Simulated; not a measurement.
# W2BiCuO8, BLYP +U: a self-consistent calculation at fixed positions

Program: an electronic-structure code (development build), plane waves with its own PAW datasets. The cell is disordered. It was generated, and needn't be a real material.

## Input

Lengths are in Å, energies in eV and positions fractional. Keys for the starting density, mixing and convergence are left out.

```yaml
crystal:
  lattice:
    - [4.554008, -0.436284, -1.809791]
    - [1.251325, 5.168551, 1.08925]
    - [0.885823, 0.756138, 6.532012]
  atoms:
    - { symbol: W, position: [0.071993, 0.037529, 0.786945] }
    - { symbol: W, position: [0.090457, 0.518648, 0.197127] }
    - { symbol: Bi, position: [0.237481, 0.918245, 0.415582] }
    - { symbol: Cu, position: [0.652817, 0.162595, 0.217327] }
    - { symbol: O, position: [0.672777, 0.895979, 0.955615] }
    - { symbol: O, position: [0.539771, 0.223404, 0.521747] }
    - { symbol: O, position: [0.665825, 0.70584, 0.28841] }
    - { symbol: O, position: [0.874699, 0.426995, 0.853519] }
    - { symbol: O, position: [0.586261, 0.573497, 0.934922] }
    - { symbol: O, position: [0.895506, 0.709508, 0.602652] }
    - { symbol: O, position: [0.269994, 0.399299, 0.909885] }
    - { symbol: O, position: [0.581447, 0.524081, 0.59495] }
kpoints:
  mp_grid: { grid: [4, 4, 3], shift: [0.5, 0.5, 0.5] }
magnetization:
  spin_polarized: false
scf:
  occupations: { method: gaussian, width: 0.0222 }
  lower_state_search: "off"
hamiltonian:
  pseudopotentials: { kind: paw }
  xc: blyp
  hubbard:
    projectors: all-electron-ortho-atomic
    sites:
      - { species: Cu, l: d, u_eff: 6.74 }
      - { species: W, l: d, u_eff: 0.55 }
basis:
  ecutwfc: 420
```

## Result

- Free energy: -44396.9402 eV per cell, -3699.7450 eV per atom (its zero depends on the PAW datasets)
- Energy extrapolated to zero smearing: -44396.9383 eV per cell
- Valence electrons: 110
- k-points at the start of the run: 24
- Spin: not polarised

Electrons near each atom are the smooth valence density's integral over a sphere (radii in Å: W 1.40, Bi 1.40, Cu 1.40, O 0.95). The spheres may overlap, only waves up to 11 Å⁻¹ are summed, and the values aren't ionic charges.

| Atom | Electrons |
|---|---|
| W 1 | 11.67 |
| W 2 | 11.76 |
| Bi 3 | 12.76 |
| Cu 4 | 18.30 |
| O 5 | 5.34 |
| O 6 | 5.39 |
| O 7 | 5.33 |
| O 8 | 5.37 |
| O 9 | 5.33 |
| O 10 | 5.38 |
| O 11 | 5.39 |
| O 12 | 5.34 |

Eigenvalues of the Hubbard occupation matrices (for one spin):

- W 1 5d: 0.30 0.35 0.40 0.52 0.57
- W 2 5d: 0.28 0.36 0.43 0.52 0.61
- Cu 4 3d: 0.98 0.98 0.99 0.99 0.99

Long-wave Fourier components of the smooth valence density, as the integral over the cell of the density times exp(-iG·r), in electrons:

| h k l | d, Å | Re | Im |
|---|---|---|---|
| 0 0 1 | 5.990 | 1.92 | -10.3 |
| 0 1 0 | 5.051 | 1.93 | -4.15 |
| 0 1 1 | 4.817 | -13.6 | -10.3 |
| 1 0 0 | 4.710 | -2.92 | 10.2 |
| 1 0 -1 | 4.352 | -2.16 | -4.61 |
| 1 1 0 | 3.741 | 3.01 | 5.75 |
| 1 -1 -1 | 3.517 | -3.25 | -8.62 |
| 0 1 -1 | 3.314 | -2.78 | -1.65 |
| 1 0 1 | 3.277 | 8.47 | 16.1 |
| 1 1 1 | 3.235 | 9.96 | 8.53 |
| 1 -1 0 | 3.210 | -5.37 | -9.63 |
| 0 1 2 | 3.119 | -8.73 | 18.0 |
| 1 1 -1 | 3.114 | -24.3 | 1.31 |
| 0 0 2 | 2.995 | -11.2 | 5.90 |

This state isn't known to be the ground state.
